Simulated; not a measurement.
# PSi, a composed functional: a self-consistent calculation at fixed positions

Program: an electronic-structure code (development build), plane waves with its own PAW datasets. The system is an isolated atom, molecule or cluster in a periodic box.

## Input

Lengths are in Å, energies in eV and positions fractional. Keys for the starting density, mixing and convergence are left out.

```yaml
crystal:
  lattice:
    - [10.835884, 0.0, 0.0]
    - [0.0, 12.891461, 0.0]
    - [0.0, 0.0, 11.715127]
  atoms:
    - { symbol: P, position: [0.498780694, 0.568111314, 0.531444173], spin: 1.5 }
    - { symbol: Si, position: [0.501219306, 0.431888686, 0.468555827], spin: 1.5 }
kpoints:
  mp_grid: { grid: [1, 1, 1], shift: [0, 0, 0] }
magnetization:
  spin_polarized: true
scf:
  occupations: { method: fermi_dirac, width: 0.0791 }
hamiltonian:
  pseudopotentials: { kind: paw }
  xc: { preset: r2scan0, exx: 0.313 }
basis:
  ecutwfc: 500
```

## Result

- Free energy: -1393.1823 eV per cell, -696.5912 eV per atom (its zero depends on the PAW datasets)
- Energy extrapolated to zero smearing: -1393.1823 eV per cell
- Valence electrons: 9
- k-points at the start of the run: 1
- Spin: collinear
- Total spin moment of the cell: about 1.0 μB

Electrons near each atom are the smooth valence density's integral over a sphere (radii in Å: P 1.39, Si 1.40). The spheres may overlap, only waves up to 11 Å⁻¹ are summed, and the values aren't ionic charges. The spin moments are the program's own, from other spheres that don't overlap.

| Atom | Electrons | Spin moment, μB |
|---|---|---|
| P 1 | 4.41 | 0.17 |
| Si 2 | 3.25 | 0.12 |

Long-wave Fourier components of the smooth valence density, as its integral over the cell times exp(-iG·r), in electrons:

| h k l | d, Å | Re | Im |
|---|---|---|---|
| 0 1 0 | 12.892 | -7.75 | 0.54 |
| 0 0 1 | 11.715 | -8.15 | 0.25 |
| 1 0 0 | 10.836 | -8.18 | -0.01 |
| 0 1 1 | 8.670 | 6.47 | -0.75 |
| 0 1 -1 | 8.670 | 7.58 | -0.28 |
| 1 1 0 | 8.295 | 7.07 | -0.50 |
| 1 -1 0 | 8.295 | 7.03 | 0.52 |
| 1 0 1 | 7.955 | 7.42 | -0.23 |
| 1 0 -1 | 7.955 | 7.41 | 0.25 |
| 1 1 1 | 6.770 | -5.91 | 0.70 |
| 1 1 -1 | 6.770 | -6.90 | 0.26 |
| 1 -1 1 | 6.770 | -6.88 | -0.27 |
| 1 -1 -1 | 6.770 | -5.86 | -0.71 |
| 0 2 0 | 6.446 | 4.81 | -0.93 |

This state isn't known to be the ground state.
